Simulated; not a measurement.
# Be4C2, Hartree-Fock: a self-consistent calculation at fixed positions

Program: an electronic-structure code (development build), plane waves with its own PAW datasets. The cell is strained, with displaced atoms. It was generated, and needn't be a real material.

## Input

Lengths are in Å, energies in eV and positions fractional. Keys for the starting density, mixing and convergence are left out.

```yaml
crystal:
  lattice:
    - [-2.245127, -0.00142, 2.215734]
    - [2.24356, 0.031649, 2.214167]
    - [0.033069, 4.416052, 0.030229]
  atoms:
    - { symbol: Be, position: [0.990983, 0.488838, 0.244092] }
    - { symbol: Be, position: [0.504733, 0.987647, 0.75298] }
    - { symbol: Be, position: [0.992894, 0.509397, 0.751426] }
    - { symbol: Be, position: [0.508856, 0.01808, 0.24018] }
    - { symbol: C, position: [0.01589, 0.012298, 0.017065] }
    - { symbol: C, position: [0.502034, 0.507136, 0.516864] }
kpoints:
  mp_grid: { grid: [4, 4, 3], shift: [0, 0, 0] }
magnetization:
  spin_polarized: false
scf:
  occupations: { method: fermi_dirac }
hamiltonian:
  pseudopotentials: { kind: paw }
  xc: hf
basis:
  ecutwfc: 420
```

## Result

The hybrid ran on the mesh above. Its free energy and density were then corrected to a 6×6×4 mesh, by adding the change that a PBE run showed between the two meshes.

- Free energy: -852.5189 eV per cell, -142.0865 eV per atom (its zero depends on the PAW datasets)
- Valence electrons: 16
- k-points at the start of the run: 26
- Spin: not polarised

Electrons near each atom are the smooth valence density's integral over a sphere (radii in Å: Be 1.31, C 1.06). The spheres may overlap, only waves up to 11 Å⁻¹ are summed, and the values aren't ionic charges.

| Atom | Electrons |
|---|---|
| Be 1 | 2.84 |
| Be 2 | 2.83 |
| Be 3 | 2.83 |
| Be 4 | 2.85 |
| C 5 | 4.18 |
| C 6 | 4.13 |

Long-wave Fourier components of the smooth valence density, as its integral over the cell times exp(-iG·r), in electrons:

| h k l | d, Å | Re | Im |
|---|---|---|---|
| 0 0 1 | 4.415 | 0.11 | 0.00 |
| 1 0 0 | 3.154 | 0.00 | -0.11 |
| 0 1 0 | 3.151 | 0.00 | -0.13 |
| 0 1 1 | 2.590 | 4.14 | -0.76 |
| 1 0 -1 | 2.567 | 4.20 | 0.23 |
| 1 0 1 | 2.566 | 4.17 | -0.72 |
| 0 1 -1 | 2.541 | 4.28 | 0.20 |
| 1 -1 0 | 2.244 | 2.54 | 0.01 |
| 1 1 0 | 2.215 | 2.46 | -0.41 |
| 0 0 2 | 2.208 | 2.39 | -0.77 |
| 1 -1 -1 | 2.013 | 0.01 | -0.06 |
| 1 1 1 | 1.991 | -0.03 | -0.16 |
| 1 -1 1 | 1.989 | -0.01 | -0.06 |
| 1 1 -1 | 1.969 | -0.01 | -0.14 |

This state isn't known to be the ground state.
